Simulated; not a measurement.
# NiCaCu2F8, PBE: a self-consistent calculation at fixed positions

Program: an electronic-structure code (development build), plane waves with its own PAW datasets. The cell is a crystal's, with a point defect. It was generated, and needn't be a real material.

## Input

Lengths are in Å, energies in eV and positions fractional. Keys for the starting density, mixing and convergence are left out.

```yaml
crystal:
  lattice:
    - [-0.002988, 5.161809, 0.011821]
    - [5.169904, -0.002988, -0.007081]
    - [2.590254, 2.568067, -4.949426]
  atoms:
    - { symbol: Ni, position: [0.273045, 0.285978, 0.475533] }
    - { symbol: Ca, position: [0.768678, 0.779966, 0.46909] }
    - { symbol: Cu, position: [0.544332, 0.006185, 0.983539] }
    - { symbol: Cu, position: [0.967295, 0.472254, 0.030213] }
    - { symbol: F, position: [0.772882, 0.279381, 0.736881] }
    - { symbol: F, position: [0.258916, 0.453483, 0.768899] }
    - { symbol: F, position: [0.408094, 0.951665, 0.755805] }
    - { symbol: F, position: [0.970833, 0.806187, 0.725067] }
    - { symbol: F, position: [0.68636, 0.553003, 0.239071] }
    - { symbol: F, position: [0.197064, 0.711985, 0.239865] }
    - { symbol: F, position: [0.025342, 0.187552, 0.254035] }
    - { symbol: F, position: [0.552115, 0.037309, 0.250685] }
kpoints:
  mp_grid: { grid: [4, 4, 4], shift: [0.0, 0.0, 0.0] }
magnetization:
  spin_polarized: false
scf:
  occupations: { method: tetrahedron }
  lower_state_search: "off"
hamiltonian:
  pseudopotentials: { kind: paw }
  xc: pbe
total_charge: 2
basis:
  ecutwfc: 420
```

## Result

- Free energy: -27385.4952 eV per cell, -2282.1246 eV per atom (its zero depends on the PAW datasets)
- Valence electrons: 120
- k-points at the start of the run: 36
- Spin: not polarised

Electrons near each atom are the smooth valence density's integral over a sphere (radii in Å: Ni 1.38, Ca 1.40, Cu 1.40, F 0.96). The spheres may overlap, only waves up to 11 Å⁻¹ are summed, and the values aren't ionic charges.

| Atom | Electrons |
|---|---|
| Ni 1 | 16.65 |
| Ca 2 | 8.72 |
| Cu 3 | 20.50 |
| Cu 4 | 20.47 |
| F 5 | 6.86 |
| F 6 | 6.66 |
| F 7 | 6.59 |
| F 8 | 6.62 |
| F 9 | 6.75 |
| F 10 | 6.65 |
| F 11 | 6.79 |
| F 12 | 6.72 |

Long-wave Fourier components of the smooth valence density, as its integral over the cell times exp(-iG·r), in electrons:

| h k l | d, Å | Re | Im |
|---|---|---|---|
| 0 0 1 | 4.952 | 10.1 | -5.36 |
| 0 1 1 | 4.588 | 0.88 | 9.28 |
| 1 0 0 | 4.586 | 0.30 | -1.59 |
| 0 1 0 | 4.578 | 0.32 | -10.5 |
| 1 0 1 | 4.569 | 2.44 | 11.1 |
| 1 -1 0 | 3.655 | -20.8 | 4.06 |
| 1 1 1 | 3.651 | -20.5 | -4.10 |
| 1 -1 -1 | 2.948 | -47.8 | 5.80 |
| 1 1 0 | 2.940 | -41.3 | 5.55 |
| 1 1 2 | 2.937 | -49.3 | 0.21 |
| 1 -1 1 | 2.933 | -44.4 | -1.18 |
| 1 0 -1 | 2.787 | -1.71 | 15.2 |
| 0 1 2 | 2.786 | 0.26 | -3.07 |
| 0 1 -1 | 2.779 | 1.57 | 0.30 |

This state isn't known to be the ground state.
